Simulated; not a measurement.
# SbBa2O6Nd, a composed functional: a self-consistent calculation at fixed positions

Program: an electronic-structure code (development build), plane waves with its own PAW datasets. The cell is a known structure type with other elements put in, then strained and with its atoms displaced. It was generated, and needn't be a real material.

## Input

Lengths are in Å, energies in eV and positions fractional. Keys for the starting density, mixing and convergence are left out.

```yaml
crystal:
  lattice:
    - [0.117076, 3.979942, 4.155147]
    - [4.436724, -0.114251, 4.386474]
    - [4.366424, 4.140969, -0.043951]
  atoms:
    - { symbol: Sb, position: [0.98946, 0.017152, 0.000662] }
    - { symbol: Ba, position: [0.266125, 0.250738, 0.235961] }
    - { symbol: Ba, position: [0.77576, 0.735905, 0.749077] }
    - { symbol: O, position: [0.763646, 0.237227, 0.229054] }
    - { symbol: O, position: [0.248496, 0.770364, 0.21671] }
    - { symbol: O, position: [0.243951, 0.77908, 0.756485] }
    - { symbol: O, position: [0.771077, 0.22808, 0.769006] }
    - { symbol: O, position: [0.230305, 0.22105, 0.755458] }
    - { symbol: O, position: [0.766546, 0.77358, 0.229038] }
    - { symbol: Nd, position: [0.507846, 0.511075, 0.489001] }
kpoints:
  mp_grid: { grid: [4, 4, 4], shift: [0.5, 0.5, 0.0] }
magnetization:
  spin_polarized: false
scf:
  occupations: { method: fermi_dirac, width: 0.0226 }
  lower_state_search: "off"
hamiltonian:
  pseudopotentials: { kind: paw }
  xc: { exchange: { pbe: 0.6, b88: 0.4 }, correlation: lda }
total_charge: -1
basis:
  ecutwfc: 420
```

## Result

- Free energy: -29455.8092 eV per cell, -2945.5809 eV per atom (its zero depends on the PAW datasets)
- Energy extrapolated to zero smearing: -29455.7998 eV per cell
- Valence electrons: 86
- k-points at the start of the run: 32
- Spin: not polarised

Electrons near each atom are the smooth valence density's integral over a sphere (radii in Å: Sb 1.40, Ba 1.40, O 0.95, Nd 1.40). The spheres may overlap, only waves up to 11 Å⁻¹ are summed, and the values aren't ionic charges.

| Atom | Electrons |
|---|---|
| Sb 1 | 14.39 |
| Ba 2 | 7.45 |
| Ba 3 | 7.45 |
| O 4 | 5.81 |
| O 5 | 5.82 |
| O 6 | 5.75 |
| O 7 | 5.88 |
| O 8 | 5.81 |
| O 9 | 5.79 |
| Nd 10 | 11.99 |

Long-wave Fourier components of the smooth valence density, as its integral over the cell times exp(-iG·r), in electrons:

| h k l | d, Å | Re | Im |
|---|---|---|---|
| 0 1 0 | 5.062 | 5.58 | -0.57 |
| 0 0 1 | 4.960 | 5.71 | -0.52 |
| 1 1 1 | 4.879 | 6.17 | 0.11 |
| 1 0 0 | 4.708 | 4.54 | 1.08 |
| 0 1 1 | 4.340 | 20.1 | -0.95 |
| 1 1 0 | 4.283 | 20.2 | -2.24 |
| 1 0 1 | 4.111 | 20.1 | 2.78 |
| 1 2 1 | 3.118 | 14.9 | -2.37 |
| 0 1 -1 | 3.068 | 14.1 | -2.16 |
| 1 1 2 | 3.004 | 13.6 | 0.41 |
| 1 0 -1 | 2.983 | 13.1 | -1.36 |
| 1 -1 0 | 2.965 | 13.0 | 0.77 |
| 2 1 1 | 2.873 | 12.6 | -2.11 |
| 1 2 0 | 2.654 | 2.24 | -0.58 |

This state isn't known to be the ground state.
